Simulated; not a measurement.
# Yb4Au6Sn4, PBE: a self-consistent calculation at fixed positions

Program: an electronic-structure code (development build), plane waves with its own PAW datasets. The cell is strained, with displaced atoms. It was generated, and needn't be a real material.

## Input

Lengths are in Å, energies in eV and positions fractional. Keys for the starting density, mixing and convergence are left out.

```yaml
crystal:
  lattice:
    - [4.776201, -0.061103, -0.049112]
    - [-2.441018, 4.181224, 1.4e-05]
    - [-2.566749, 1.321205, 15.814717]
  atoms:
    - { symbol: Yb, position: [0.364235, 0.573507, 0.278457] }
    - { symbol: Yb, position: [0.583444, 0.471702, 0.731638] }
    - { symbol: Yb, position: [0.528212, 0.534144, 0.499343] }
    - { symbol: Yb, position: [0.017078, 0.035091, 0.982636] }
    - { symbol: Au, position: [0.033052, 0.87513, 0.18636] }
    - { symbol: Au, position: [0.95056, 0.053057, 0.818641] }
    - { symbol: Au, position: [0.232025, 0.803008, 0.593871] }
    - { symbol: Au, position: [0.823729, 0.184591, 0.393391] }
    - { symbol: Au, position: [0.323041, 0.58027, 0.063673] }
    - { symbol: Au, position: [0.595159, 0.352725, 0.926464] }
    - { symbol: Sn, position: [0.153237, 0.884218, 0.378933] }
    - { symbol: Sn, position: [0.899947, 0.119413, 0.630982] }
    - { symbol: Sn, position: [0.291098, 0.724882, 0.880935] }
    - { symbol: Sn, position: [0.664445, 0.28943, 0.125561] }
kpoints:
  mp_grid: { grid: [5, 4, 2], shift: [0.5, 0.0, 0.5] }
magnetization:
  spin_polarized: false
scf:
  occupations: { method: fermi_dirac }
  lower_state_search: "off"
hamiltonian:
  pseudopotentials: { kind: paw }
  xc: pbe
basis:
  ecutwfc: 420
```

## Result

- Free energy: -158180.3778 eV per cell, -11298.5984 eV per atom (its zero depends on the PAW datasets)
- Energy extrapolated to zero smearing: -158180.1387 eV per cell
- Valence electrons: 266
- k-points at the start of the run: 20
- Spin: not polarised

Electrons near each atom are the smooth valence density's integral over a sphere (radii in Å: Yb 1.40, Au 1.40, Sn 1.40). The spheres may overlap, only waves up to 11 Å⁻¹ are summed, and the values aren't ionic charges.

| Atom | Electrons |
|---|---|
| Yb 1 | 22.06 |
| Yb 2 | 22.05 |
| Yb 3 | 22.01 |
| Yb 4 | 22.35 |
| Au 5 | 17.90 |
| Au 6 | 18.02 |
| Au 7 | 17.88 |
| Au 8 | 17.93 |
| Au 9 | 17.94 |
| Au 10 | 18.02 |
| Sn 11 | 12.39 |
| Sn 12 | 12.35 |
| Sn 13 | 12.35 |
| Sn 14 | 12.29 |

Long-wave Fourier components of the smooth valence density, as its integral over the cell times exp(-iG·r), in electrons:

| h k l | d, Å | Re | Im |
|---|---|---|---|
| 0 0 1 | 15.795 | 12.2 | 2.49 |
| 0 0 2 | 7.897 | 11.9 | 10.7 |
| 0 0 3 | 5.265 | 6.03 | 7.64 |
| 1 -1 -1 | 4.173 | -0.14 | -21.5 |
| 0 1 0 | 4.138 | -11.7 | 6.43 |
| 1 -1 0 | 4.113 | 38.9 | 7.32 |
| 0 1 1 | 4.079 | 24.5 | -7.77 |
| 1 0 0 | 4.070 | -4.81 | -11.8 |
| 1 0 -1 | 4.050 | 34.6 | -0.72 |
| 1 -1 -2 | 3.961 | 8.76 | -3.56 |
| 0 0 4 | 3.949 | -2.30 | 4.35 |
| 0 1 -1 | 3.931 | -3.04 | -16.0 |
| 1 0 1 | 3.841 | -5.12 | -9.37 |
| 1 -1 1 | 3.812 | 22.0 | 8.70 |

This state isn't known to be the ground state.
